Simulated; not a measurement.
# Ru2F6, PBEsol with spin-orbit coupling: a self-consistent calculation at fixed positions

Program: an electronic-structure code (development build), plane waves with its own PAW datasets. The cell is strained, with displaced atoms. It was generated, and needn't be a real material.

## Input

Lengths are in Å, energies in eV and positions fractional. Keys for the starting density, mixing and convergence are left out.

```yaml
crystal:
  lattice:
    - [0.007695, -2.783116, 4.076079]
    - [2.25818, -1.604102, -4.068179]
    - [3.11044, 1.601844, 4.076778]
  atoms:
    - { symbol: Ru, position: [0.007134, 0.022193, 0.995927], spin: 2, spin_axis: [0.00156, -0.56389, 0.82585] }
    - { symbol: Ru, position: [0.4891, 0.507318, 0.503719], spin: 2, spin_axis: [0.00156, -0.56389, 0.82585] }
    - { symbol: F, position: [0.399968, 0.907339, 0.765203] }
    - { symbol: F, position: [0.110652, 0.255997, 0.758883] }
    - { symbol: F, position: [0.772345, 0.591538, 0.741666] }
    - { symbol: F, position: [0.585192, 0.109201, 0.270735] }
    - { symbol: F, position: [0.888445, 0.724924, 0.242894] }
    - { symbol: F, position: [0.250538, 0.39579, 0.254711] }
kpoints:
  mp_grid: { grid: [5, 5, 4], shift: [0.5, 0.5, 0.5] }
magnetization:
  noncollinear: true
  spin_orbit: true
scf:
  occupations: { method: methfessel_paxton, width: 0.0789 }
hamiltonian:
  pseudopotentials: { kind: paw_fr }
  xc: pbesol
basis:
  ecutwfc: 420
```

## Result

- Free energy: -16433.8381 eV per cell, -2054.2298 eV per atom (its zero depends on the PAW datasets)
- Energy extrapolated to zero smearing: -16433.8386 eV per cell
- Valence electrons: 74
- k-points at the start of the run: 100
- Spin: spinor wavefunctions
- Total spin moment of the cell: about (-1.8, -0.7, -0.5) μB

Electrons near each atom are the smooth valence density's integral over a sphere (radii in Å: Ru 1.40, F 0.96). The spheres may overlap, only waves up to 11 Å⁻¹ are summed, and the values aren't ionic charges. The spin moments are the program's own, under a smooth weight round each atom that overlaps its neighbours', so an atom can show some of a neighbour's spin and they needn't add up to the total.

| Atom | Electrons | Spin moment (x, y, z), μB |
|---|---|---|
| Ru 1 | 15.63 | -0.60, -0.23, -0.17 |
| Ru 2 | 15.73 | -0.63, -0.23, -0.17 |
| F 3 | 6.74 | -0.13, -0.05, -0.03 |
| F 4 | 6.80 | -0.17, -0.07, -0.05 |
| F 5 | 6.68 | -0.09, -0.03, -0.03 |
| F 6 | 6.72 | -0.11, -0.04, -0.03 |
| F 7 | 6.71 | -0.10, -0.04, -0.03 |
| F 8 | 6.77 | -0.16, -0.06, -0.04 |

Long-wave Fourier components of the smooth valence density, as its integral over the cell times exp(-iG·r), in electrons:

| h k l | d, Å | Re | Im |
|---|---|---|---|
| 0 0 1 | 4.554 | -0.10 | 0.60 |
| 1 0 0 | 4.083 | 0.01 | -1.79 |
| 1 -1 1 | 4.073 | -0.02 | -0.06 |
| 0 1 0 | 4.073 | -1.43 | -2.03 |
| 1 0 1 | 3.628 | 24.7 | 0.52 |
| 0 1 -1 | 3.620 | 23.9 | -2.17 |
| 1 -1 0 | 3.616 | 22.6 | 0.01 |
| 1 0 -1 | 2.668 | 15.6 | -1.55 |
| 1 -1 2 | 2.668 | 14.6 | 1.53 |
| 0 1 1 | 2.666 | 15.4 | -0.30 |
| 1 1 0 | 2.469 | -0.67 | -1.48 |
| 2 -1 1 | 2.468 | 3.78 | 2.62 |
| 1 -2 1 | 2.461 | 0.98 | 3.95 |
| 1 0 2 | 2.304 | 1.07 | -1.36 |

This state isn't known to be the ground state.
